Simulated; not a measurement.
# Y8F8S7Te, r2SCAN: a self-consistent calculation at fixed positions

Program: an electronic-structure code (development build), plane waves with its own PAW datasets. The cell is a crystal's, with a point defect. It was generated, and needn't be a real material.

## Input

Lengths are in Å, energies in eV and positions fractional. Keys for the starting density, mixing and convergence are left out.

```yaml
crystal:
  lattice:
    - [6.146169, 3.689473, 0.205565]
    - [-2.022955, 3.644842, 0.0074]
    - [0.407698, 0.270543, 16.75192]
  atoms:
    - { symbol: "Y", position: [0.18801, 0.519398, 0.247734] }
    - { symbol: "Y", position: [0.668615, 0.986822, 0.252518] }
    - { symbol: "Y", position: [0.344449, 0.008742, 0.754414] }
    - { symbol: "Y", position: [0.847347, 0.519937, 0.740785] }
    - { symbol: F, position: [0.19432, 0.52257, 0.748655] }
    - { symbol: F, position: [0.665465, 0.999116, 0.75353] }
    - { symbol: F, position: [0.34931, 0.976383, 0.252761] }
    - { symbol: F, position: [0.837605, 0.483631, 0.241792] }
    - { symbol: S, position: [0.16794, 0.480746, 0.083197] }
    - { symbol: S, position: [0.650052, 0.046697, 0.090622] }
    - { symbol: S, position: [0.345858, 0.995973, 0.578979] }
    - { symbol: S, position: [0.845579, 0.495446, 0.582824] }
    - { symbol: S, position: [0.170387, 0.468418, 0.416736] }
    - { symbol: Te, position: [0.666528, 0.992211, 0.419678] }
    - { symbol: S, position: [0.322026, 0.956636, 0.916094] }
    - { symbol: S, position: [0.852208, 0.477673, 0.915328] }
    - { symbol: F, position: [0.995682, 0.014268, 0.254247] }
    - { symbol: F, position: [0.490798, 0.47793, 0.251245] }
    - { symbol: F, position: [0.006428, 0.016805, 0.755421] }
    - { symbol: F, position: [0.474922, 0.488214, 0.7596] }
    - { symbol: "Y", position: [0.000342, 0.054511, 0.011847] }
    - { symbol: "Y", position: [0.521021, 0.499202, 0.99046] }
    - { symbol: "Y", position: [0.003582, 0.985269, 0.510559] }
    - { symbol: "Y", position: [0.504994, 0.53436, 0.489711] }
kpoints:
  mp_grid: { grid: [3, 4, 1], shift: [0.5, 0.0, 0.5] }
magnetization:
  spin_polarized: false
scf:
  occupations: { method: fermi_dirac }
  lower_state_search: "off"
hamiltonian:
  pseudopotentials: { kind: paw }
  xc: r2scan
total_charge: 1
basis:
  ecutwfc: 500
```

## Result

- Free energy: -50747.8977 eV per cell, -2114.4957 eV per atom (its zero depends on the PAW datasets)
- Energy extrapolated to zero smearing: -50747.7827 eV per cell
- Valence electrons: 201
- k-points at the start of the run: 7
- Spin: not polarised

Electrons near each atom are the smooth valence density's integral over a sphere (radii in Å: Y 1.40, F 0.96, S 1.32, Te 1.40). The spheres may overlap, only waves up to 11 Å⁻¹ are summed, and the values aren't ionic charges.

| Atom | Electrons |
|---|---|
| Y 1 | 8.66 |
| Y 2 | 8.71 |
| Y 3 | 8.70 |
| Y 4 | 8.57 |
| F 5 | 6.76 |
| F 6 | 6.75 |
| F 7 | 6.77 |
| F 8 | 6.74 |
| S 9 | 5.42 |
| S 10 | 5.37 |
| S 11 | 5.36 |
| S 12 | 5.48 |
| S 13 | 5.36 |
| Te 14 | 14.57 |
| S 15 | 5.38 |
| S 16 | 5.38 |
| F 17 | 6.74 |
| F 18 | 6.78 |
| F 19 | 6.74 |
| F 20 | 6.77 |
| Y 21 | 8.79 |
| Y 22 | 8.71 |
| Y 23 | 8.80 |
| Y 24 | 9.01 |

Long-wave Fourier components of the smooth valence density, as its integral over the cell times exp(-iG·r), in electrons:

| h k l | d, Å | Re | Im |
|---|---|---|---|
| 0 0 1 | 16.731 | -8.47 | -5.14 |
| 0 0 2 | 8.366 | -27.9 | 8.47 |
| 1 0 0 | 7.155 | -6.53 | 5.81 |
| 1 0 1 | 6.721 | 9.53 | -3.36 |
| 1 0 -1 | 6.446 | -1.28 | -10.2 |
| 1 0 2 | 5.599 | -4.64 | -2.03 |
| 0 0 3 | 5.577 | -3.54 | -8.73 |
| 1 0 -2 | 5.289 | 4.67 | 15.1 |
| 1 0 3 | 4.527 | 7.45 | 5.56 |
| 1 0 -3 | 4.281 | -3.21 | -4.10 |
| 0 0 4 | 4.183 | 84.7 | 4.98 |
| 0 1 0 | 4.166 | 7.49 | -1.08 |
| 0 1 1 | 4.045 | -9.23 | -9.31 |
| 0 1 -1 | 4.041 | -6.49 | -1.49 |

This state isn't known to be the ground state.
